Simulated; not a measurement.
# AuAl2, a composed functional: a self-consistent calculation at fixed positions

Program: an electronic-structure code (development build), plane waves with its own PAW datasets. The cell matches entry 9008999 of the Crystallography Open Database, at 1.017 times its volume per atom.

## Input

Lengths are in Å, energies in eV and positions fractional. Keys for the starting density, mixing and convergence are left out.

```yaml
crystal:
  lattice:
    - [0.0, 3.01708159, 3.01708159]
    - [3.01708159, 0.0, 3.01708159]
    - [3.01708159, 3.01708159, 0.0]
  atoms:
    - { symbol: Au, position: [0.0, 0.0, 0.0] }
    - { symbol: Al, position: [0.25, 0.25, 0.25] }
    - { symbol: Al, position: [0.75, 0.75, 0.75] }
kpoints:
  mp_grid: { grid: [5, 5, 5], shift: [0.0, 0.0, 0.0] }
magnetization:
  spin_polarized: false
scf:
  occupations: { method: methfessel_paxton, width: 0.0159 }
  lower_state_search: "off"
hamiltonian:
  pseudopotentials: { kind: paw }
  xc:
    exchange: { pbe: { weight: 1.0, kappa: 1.283, mu: 0.2193 } }
    correlation: pbesol
basis:
  ecutwfc: 420
```

## Result

- Free energy: -14260.1794 eV per cell, -4753.3931 eV per atom (its zero depends on the PAW datasets)
- Energy extrapolated to zero smearing: -14260.1793 eV per cell
- Valence electrons: 25
- k-points at the start of the run: 10
- Spin: not polarised

Electrons near each atom are the smooth valence density's integral over a sphere (radii in Å: Au 1.40, Al 1.40). The spheres may overlap, only waves up to 11 Å⁻¹ are summed, and the values aren't ionic charges.

| Atom | Electrons |
|---|---|
| Au 1 | 18.20 |
| Al 2 | 2.17 |
| Al 3 | 2.17 |

Long-wave Fourier components of the smooth valence density, as its integral over the cell times exp(-iG·r), in electrons:

| h k l | d, Å | Re | Im |
|---|---|---|---|
| 0 0 1 | 3.484 | 13.1 | 0.00 |
| 0 1 0 | 3.484 | 13.1 | 0.00 |
| 1 0 0 | 3.484 | 13.1 | 0.00 |
| 1 1 1 | 3.484 | 13.1 | 0.00 |
| 0 1 1 | 3.017 | 10.8 | 0.00 |
| 1 0 1 | 3.017 | 10.8 | 0.00 |
| 1 1 0 | 3.017 | 10.8 | 0.00 |
| 1 2 1 | 2.133 | 7.51 | 0.00 |
| 2 1 1 | 2.133 | 7.51 | 0.00 |
| 0 1 -1 | 2.133 | 7.51 | 0.00 |
| 1 0 -1 | 2.133 | 7.51 | 0.00 |
| 1 1 2 | 2.133 | 7.51 | 0.00 |
| 1 -1 0 | 2.133 | 7.51 | 0.00 |
| 0 1 2 | 1.819 | 5.76 | 0.00 |

This state isn't known to be the ground state.
